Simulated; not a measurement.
# F6FeSn, r2SCAN +U: a self-consistent calculation at fixed positions

Program: an electronic-structure code (development build), plane waves with its own PAW datasets. The cell matches entry 1537432 of the Crystallography Open Database, at 1.033 times its volume per atom.

## Input

Lengths are in Å, energies in eV and positions fractional. Keys for the starting density, mixing and convergence are left out.

```yaml
crystal:
  lattice:
    - [2.66374489, 1.53791589, 4.73880721]
    - [-2.66374489, 1.53791589, 4.73880721]
    - [0.0, -3.07583178, 4.73880721]
  atoms:
    - { symbol: F, position: [0.421, 0.809, 0.019] }
    - { symbol: F, position: [0.019, 0.421, 0.809] }
    - { symbol: F, position: [0.809, 0.019, 0.421] }
    - { symbol: F, position: [0.579, 0.191, 0.981] }
    - { symbol: F, position: [0.981, 0.579, 0.191] }
    - { symbol: F, position: [0.191, 0.981, 0.579] }
    - { symbol: Fe, position: [0.5, 0.5, 0.5] }
    - { symbol: Sn, position: [0.0, 0.0, 0.0] }
kpoints:
  mp_grid: { grid: [4, 4, 4], shift: [0.5, 0.5, 0.5] }
magnetization:
  spin_polarized: true
scf:
  occupations: { method: fermi_dirac, width: 0.0561 }
hamiltonian:
  pseudopotentials: { kind: paw }
  xc: r2scan
  hubbard:
    projectors: all-electron-ortho-atomic
    sites: [{ species: Fe, l: d, u_eff: 3.15 }]
basis:
  ecutwfc: 500
```

## Result

- Free energy: -15383.8766 eV per cell, -1922.9846 eV per atom (its zero depends on the PAW datasets)
- Energy extrapolated to zero smearing: -15383.8766 eV per cell
- Valence electrons: 72
- k-points at the start of the run: 32 (the crystal's symmetry wasn't imposed)
- Spin: collinear
- Total spin moment of the cell: about 4.0 μB

Electrons near each atom are the smooth valence density's integral over a sphere (radii in Å: F 0.96, Fe 1.40, Sn 1.40). The spheres may overlap, only waves up to 11 Å⁻¹ are summed, and the values aren't ionic charges. The spin moments are the program's own, from other spheres that don't overlap.

| Atom | Electrons | Spin moment, μB |
|---|---|---|
| F 1 | 6.71 | 0.01 |
| F 2 | 6.71 | 0.01 |
| F 3 | 6.71 | 0.01 |
| F 4 | 6.71 | 0.01 |
| F 5 | 6.71 | 0.01 |
| F 6 | 6.71 | 0.01 |
| Fe 7 | 14.32 | 3.73 |
| Sn 8 | 12.48 | 0.00 |

Eigenvalues of the Hubbard occupation matrices (spin up; spin down):

- Fe 7 3d: 1.00 1.00 1.00 1.00 1.00; 0.01 0.01 0.04 0.04 1.00

Long-wave Fourier components of the smooth valence density, as its integral over the cell times exp(-iG·r), in electrons:

| h k l | d, Å | Re | Im |
|---|---|---|---|
| 1 1 1 | 4.739 | -2.52 | 0.00 |
| 0 0 1 | 4.388 | 3.19 | 0.00 |
| 0 1 0 | 4.388 | 3.18 | 0.00 |
| 1 0 0 | 4.388 | 3.13 | 0.00 |
| 1 1 0 | 3.870 | 17.7 | 0.00 |
| 1 0 1 | 3.870 | 17.7 | 0.00 |
| 0 1 1 | 3.870 | 17.8 | 0.00 |
| 1 1 2 | 2.816 | 21.9 | 0.00 |
| 2 1 1 | 2.816 | 22.0 | 0.00 |
| 1 2 1 | 2.816 | 21.9 | 0.00 |
| 1 0 -1 | 2.664 | 4.22 | 0.00 |
| 0 1 -1 | 2.664 | 4.12 | 0.00 |
| 1 -1 0 | 2.664 | 4.22 | 0.00 |
| 2 2 1 | 2.421 | -7.82 | 0.00 |

This state isn't known to be the ground state.
